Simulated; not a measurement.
# ThTe, a composed functional: a self-consistent calculation at fixed positions

Program: an electronic-structure code (development build), plane waves with its own PAW datasets. The cell matches entry 1527468 of the Crystallography Open Database, at 1.007 times its volume per atom.

## Input

Lengths are in Å, energies in eV and positions fractional. Keys for the starting density, mixing and convergence are left out.

```yaml
crystal:
  lattice:
    - [3.83254758, 0.0, 0.0]
    - [0.0, 3.83254758, 0.0]
    - [0.0, 0.0, 3.83254758]
  atoms:
    - { symbol: Th, position: [0.0, 0.0, 0.0] }
    - { symbol: Te, position: [0.5, 0.5, 0.5] }
kpoints:
  mp_grid: { grid: [5, 5, 5], shift: [0.0, 0.0, 0.0] }
magnetization:
  spin_polarized: false
scf:
  occupations: { method: fermi_dirac, width: 0.0931 }
  lower_state_search: "off"
hamiltonian:
  pseudopotentials: { kind: paw }
  xc: { exchange: { rpw86: 0.63, b88: 0.37 }, correlation: pbesol }
basis:
  ecutwfc: 420
```

## Result

- Free energy: -20363.5048 eV per cell, -10181.7524 eV per atom (its zero depends on the PAW datasets)
- Energy extrapolated to zero smearing: -20363.4762 eV per cell
- Valence electrons: 28
- k-points at the start of the run: 10
- Spin: not polarised

Electrons near each atom are the smooth valence density's integral over a sphere (radii in Å: Th 1.40, Te 1.40). The spheres may overlap, only waves up to 11 Å⁻¹ are summed, and the values aren't ionic charges.

| Atom | Electrons |
|---|---|
| Th 1 | 8.60 |
| Te 2 | 14.30 |

Long-wave Fourier components of the smooth valence density, as its integral over the cell times exp(-iG·r), in electrons:

| h k l | d, Å | Re | Im |
|---|---|---|---|
| 0 0 1 | 3.833 | -5.55 | 0.00 |
| 0 1 0 | 3.833 | -5.55 | 0.00 |
| 1 0 0 | 3.833 | -5.55 | 0.00 |
| 0 1 1 | 2.710 | 11.5 | 0.00 |
| 0 1 -1 | 2.710 | 11.5 | 0.00 |
| 1 0 1 | 2.710 | 11.5 | 0.00 |
| 1 0 -1 | 2.710 | 11.5 | 0.00 |
| 1 1 0 | 2.710 | 11.5 | 0.00 |
| 1 -1 0 | 2.710 | 11.5 | 0.00 |
| 1 1 1 | 2.213 | -5.27 | 0.00 |
| 1 1 -1 | 2.213 | -5.27 | 0.00 |
| 1 -1 1 | 2.213 | -5.27 | 0.00 |
| 1 -1 -1 | 2.213 | -5.27 | 0.00 |
| 0 0 2 | 1.916 | 6.52 | 0.00 |

This state isn't known to be the ground state.
